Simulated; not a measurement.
# Nd8Ca4, PBE: a self-consistent calculation at fixed positions

Program: an electronic-structure code (development build), plane waves with its own PAW datasets. The cell is a known structure type with other elements put in, at an estimated volume. It was generated, and needn't be a real material.

## Input

Lengths are in Å, energies in eV and positions fractional. Keys for the starting density, mixing and convergence are left out.

```yaml
crystal:
  lattice:
    - [4.53775542, 4.53775542, 0.0]
    - [-4.53775542, 4.53775542, 0.0]
    - [2.26887822, 2.26887822, -8.83858921]
  atoms:
    - { symbol: Nd, position: [0.25, 0.25, 0.0], spin: 3.0 }
    - { symbol: Nd, position: [0.75, 0.75, 0.0], spin: 3.0 }
    - { symbol: Nd, position: [0.25, 0.75, 0.0], spin: 3.0 }
    - { symbol: Nd, position: [0.75, 0.25, 0.0], spin: 3.0 }
    - { symbol: Nd, position: [0.1791, 0.0, 0.6418], spin: 3.0 }
    - { symbol: Nd, position: [0.6791, 0.5, 0.6418], spin: 3.0 }
    - { symbol: Nd, position: [0.3209, 0.5, 0.3582], spin: 3.0 }
    - { symbol: Nd, position: [0.8209, 0.0, 0.3582], spin: 3.0 }
    - { symbol: Ca, position: [0.36209, 0.0, 0.27582] }
    - { symbol: Ca, position: [0.86209, 0.5, 0.27582] }
    - { symbol: Ca, position: [0.13791, 0.5, 0.72418] }
    - { symbol: Ca, position: [0.63791, 0.0, 0.72418] }
kpoints:
  mp_grid: { grid: [3, 3, 2], shift: [0.5, 0.5, 0.0] }
magnetization:
  spin_polarized: true
scf:
  occupations: { method: fermi_dirac }
hamiltonian:
  pseudopotentials: { kind: paw }
  xc: pbe
basis:
  ecutwfc: 420
```

## Result

- Free energy: -65909.7877 eV per cell, -5492.4823 eV per atom (its zero depends on the PAW datasets)
- Energy extrapolated to zero smearing: -65909.1018 eV per cell
- Valence electrons: 152
- k-points at the start of the run: 10 (the crystal's symmetry wasn't imposed)
- Spin: collinear
- Total spin moment of the cell: about 32.6 μB

Electrons near each atom are the smooth valence density's integral over a sphere (radii in Å: Nd 1.40, Ca 1.40). The spheres may overlap, only waves up to 11 Å⁻¹ are summed, and the values aren't ionic charges. The spin moments are the program's own, from other spheres that don't overlap.

| Atom | Electrons | Spin moment, μB |
|---|---|---|
| Nd 1 | 11.76 | 3.57 |
| Nd 2 | 11.76 | 3.57 |
| Nd 3 | 11.76 | 3.57 |
| Nd 4 | 11.76 | 3.57 |
| Nd 5 | 11.61 | 3.57 |
| Nd 6 | 11.61 | 3.57 |
| Nd 7 | 11.61 | 3.57 |
| Nd 8 | 11.61 | 3.57 |
| Ca 9 | 8.66 | 0.15 |
| Ca 10 | 8.66 | 0.15 |
| Ca 11 | 8.66 | 0.15 |
| Ca 12 | 8.66 | 0.15 |

Long-wave Fourier components of the smooth valence density, as its integral over the cell times exp(-iG·r), in electrons:

| h k l | d, Å | Re | Im |
|---|---|---|---|
| 0 0 1 | 8.839 | 13.0 | 0.00 |
| 0 0 2 | 4.419 | 2.55 | 0.00 |
| 1 1 1 | 4.395 | -2.54 | 0.00 |
| 1 -1 1 | 4.395 | -2.54 | 0.00 |
| 1 1 0 | 4.395 | -2.54 | 0.00 |
| 1 -1 0 | 4.395 | -2.55 | 0.00 |
| 1 1 2 | 3.595 | -9.31 | 0.01 |
| 1 -1 2 | 3.595 | -9.29 | 0.00 |
| 1 1 -1 | 3.595 | -9.31 | 0.01 |
| 1 -1 -1 | 3.595 | -9.30 | 0.00 |
| 0 2 0 | 3.209 | 23.4 | -0.01 |
| 2 0 1 | 3.209 | 23.4 | 0.00 |
| 2 0 2 | 3.016 | -46.3 | 0.01 |
| 0 2 1 | 3.016 | -46.3 | 0.01 |

A later search on this cell and these settings reached a state 2.7 meV per atom lower, so the state above isn't the ground state. An open f shell has many self-consistent states, and a run often ends in a higher one.
